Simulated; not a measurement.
# Ba2Zn2F8, r2SCAN +U: a self-consistent calculation at fixed positions

Program: an electronic-structure code (development build), plane waves with its own PAW datasets. The cell is strained, with displaced atoms. It was generated, and needn't be a real material.

## Input

Lengths are in Å, energies in eV and positions fractional. Keys for the starting density, mixing and convergence are left out.

```yaml
crystal:
  lattice:
    - [4.231835, -0.029949, 0.061292]
    - [2.167834, -7.478547, -0.067507]
    - [-0.085324, -0.078821, -5.916934]
  atoms:
    - { symbol: Ba, position: [0.855146, 0.287719, 0.548376] }
    - { symbol: Ba, position: [0.114172, 0.692051, 0.078029] }
    - { symbol: Zn, position: [0.431162, 0.187011, 0.045972] }
    - { symbol: Zn, position: [0.501945, 0.853291, 0.477321] }
    - { symbol: F, position: [0.236286, 0.391103, 0.782646] }
    - { symbol: F, position: [0.771083, 0.590164, 0.319795] }
    - { symbol: F, position: [0.354562, 0.323806, 0.236967] }
    - { symbol: F, position: [0.707023, 0.64632, 0.774668] }
    - { symbol: F, position: [0.445475, 0.060397, 0.690663] }
    - { symbol: F, position: [0.538838, 0.940611, 0.191465] }
    - { symbol: F, position: [0.899909, 0.159555, 0.073231] }
    - { symbol: F, position: [0.116081, 0.855046, 0.496969] }
kpoints:
  mp_grid: { grid: [5, 3, 3], shift: [0.5, 0.0, 0.5] }
magnetization:
  spin_polarized: false
scf:
  occupations: { method: fermi_dirac }
  lower_state_search: "off"
hamiltonian:
  pseudopotentials: { kind: paw }
  xc: r2scan
  hubbard:
    projectors: all-electron-ortho-atomic
    sites: [{ species: Zn, l: d, u_eff: 8.37 }]
basis:
  ecutwfc: 500
```

## Result

- Free energy: -25071.6265 eV per cell, -2089.3022 eV per atom (its zero depends on the PAW datasets)
- Energy extrapolated to zero smearing: -25071.6265 eV per cell
- Valence electrons: 100
- k-points at the start of the run: 23
- Spin: not polarised

Electrons near each atom are the smooth valence density's integral over a sphere (radii in Å: Ba 1.40, Zn 1.40, F 0.96). The spheres may overlap, only waves up to 11 Å⁻¹ are summed, and the values aren't ionic charges.

| Atom | Electrons |
|---|---|
| Ba 1 | 7.33 |
| Ba 2 | 7.35 |
| Zn 3 | 12.93 |
| Zn 4 | 12.49 |
| F 5 | 6.74 |
| F 6 | 6.75 |
| F 7 | 6.97 |
| F 8 | 6.70 |
| F 9 | 6.73 |
| F 10 | 6.79 |
| F 11 | 6.73 |
| F 12 | 6.86 |

Eigenvalues of the Hubbard occupation matrices (for one spin):

- Zn 3 3d: 0.99 1.00 1.00 1.00 1.00
- Zn 4 3d: 0.99 1.00 1.00 1.00 1.00

Long-wave Fourier components of the smooth valence density, as its integral over the cell times exp(-iG·r), in electrons:

| h k l | d, Å | Re | Im |
|---|---|---|---|
| 0 1 0 | 7.461 | 8.38 | -3.39 |
| 0 0 1 | 5.913 | -1.44 | -8.26 |
| 0 1 1 | 4.696 | -1.92 | -20.3 |
| 0 1 -1 | 4.575 | -4.44 | -12.4 |
| 1 1 0 | 4.085 | -23.1 | -1.69 |
| 1 0 0 | 4.054 | -17.2 | -3.15 |
| 0 2 0 | 3.731 | -13.5 | 0.99 |
| 1 0 -1 | 3.400 | -1.60 | -6.79 |
| 1 1 -1 | 3.395 | -6.32 | 19.9 |
| 1 1 1 | 3.329 | 0.48 | 16.7 |
| 1 0 1 | 3.290 | 2.58 | -1.43 |
| 1 2 0 | 3.246 | 14.0 | -1.92 |
| 1 -1 0 | 3.199 | -4.84 | -6.08 |
| 0 2 1 | 3.194 | -2.18 | -18.2 |

This state isn't known to be the ground state.
